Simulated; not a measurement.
# SiCo2Mn, PBE: a self-consistent calculation at fixed positions

Program: an electronic-structure code (development build), plane waves with its own PAW datasets. The cell matches entry 1539797 of the Crystallography Open Database, at 0.980 times its volume per atom.

## Input

Lengths are in Å, energies in eV and positions fractional. Keys for the starting density, mixing and convergence are left out.

```yaml
crystal:
  lattice:
    - [0.0, 2.790663, 2.790663]
    - [2.790663, 0.0, 2.790663]
    - [2.790663, 2.790663, 0.0]
  atoms:
    - { symbol: Si, position: [0.5, 0.5, 0.5] }
    - { symbol: Co, position: [0.25, 0.25, 0.25] }
    - { symbol: Co, position: [0.75, 0.75, 0.75] }
    - { symbol: Mn, position: [0.0, 0.0, 0.0] }
kpoints:
  mp_grid: { grid: [6, 6, 6], shift: [0.0, 0.0, 0.0] }
magnetization:
  spin_polarized: false
scf:
  occupations: { method: fermi_dirac }
  lower_state_search: "off"
hamiltonian:
  pseudopotentials: { kind: paw }
  xc: pbe
basis:
  ecutwfc: 420
```

## Result

- Free energy: -14787.3733 eV per cell, -3696.8433 eV per atom (its zero depends on the PAW datasets)
- Energy extrapolated to zero smearing: -14787.1860 eV per cell
- Valence electrons: 53
- k-points at the start of the run: 16
- Spin: not polarised

Electrons near each atom are the smooth valence density's integral over a sphere (radii in Å: Si 1.40, Co 1.39, Mn 1.40). The spheres may overlap, only waves up to 11 Å⁻¹ are summed, and the values aren't ionic charges.

| Atom | Electrons |
|---|---|
| Si 1 | 3.84 |
| Co 2 | 17.18 |
| Co 3 | 17.18 |
| Mn 4 | 14.99 |

Long-wave Fourier components of the smooth valence density, as its integral over the cell times exp(-iG·r), in electrons:

| h k l | d, Å | Re | Im |
|---|---|---|---|
| 0 0 1 | 3.222 | 9.58 | 0.00 |
| 0 1 0 | 3.222 | 9.58 | 0.00 |
| 1 0 0 | 3.222 | 9.58 | 0.00 |
| 1 1 1 | 3.222 | 9.58 | 0.00 |
| 0 1 1 | 2.791 | -13.5 | 0.00 |
| 1 0 1 | 2.791 | -13.5 | 0.00 |
| 1 1 0 | 2.791 | -13.5 | 0.00 |
| 0 1 -1 | 1.973 | 26.2 | 0.00 |
| 1 0 -1 | 1.973 | 26.2 | 0.00 |
| 1 1 2 | 1.973 | 26.2 | 0.00 |
| 1 2 1 | 1.973 | 26.2 | 0.00 |
| 1 -1 0 | 1.973 | 26.2 | 0.00 |
| 2 1 1 | 1.973 | 26.2 | 0.00 |
| 0 1 2 | 1.683 | 6.27 | 0.00 |

This state isn't known to be the ground state.
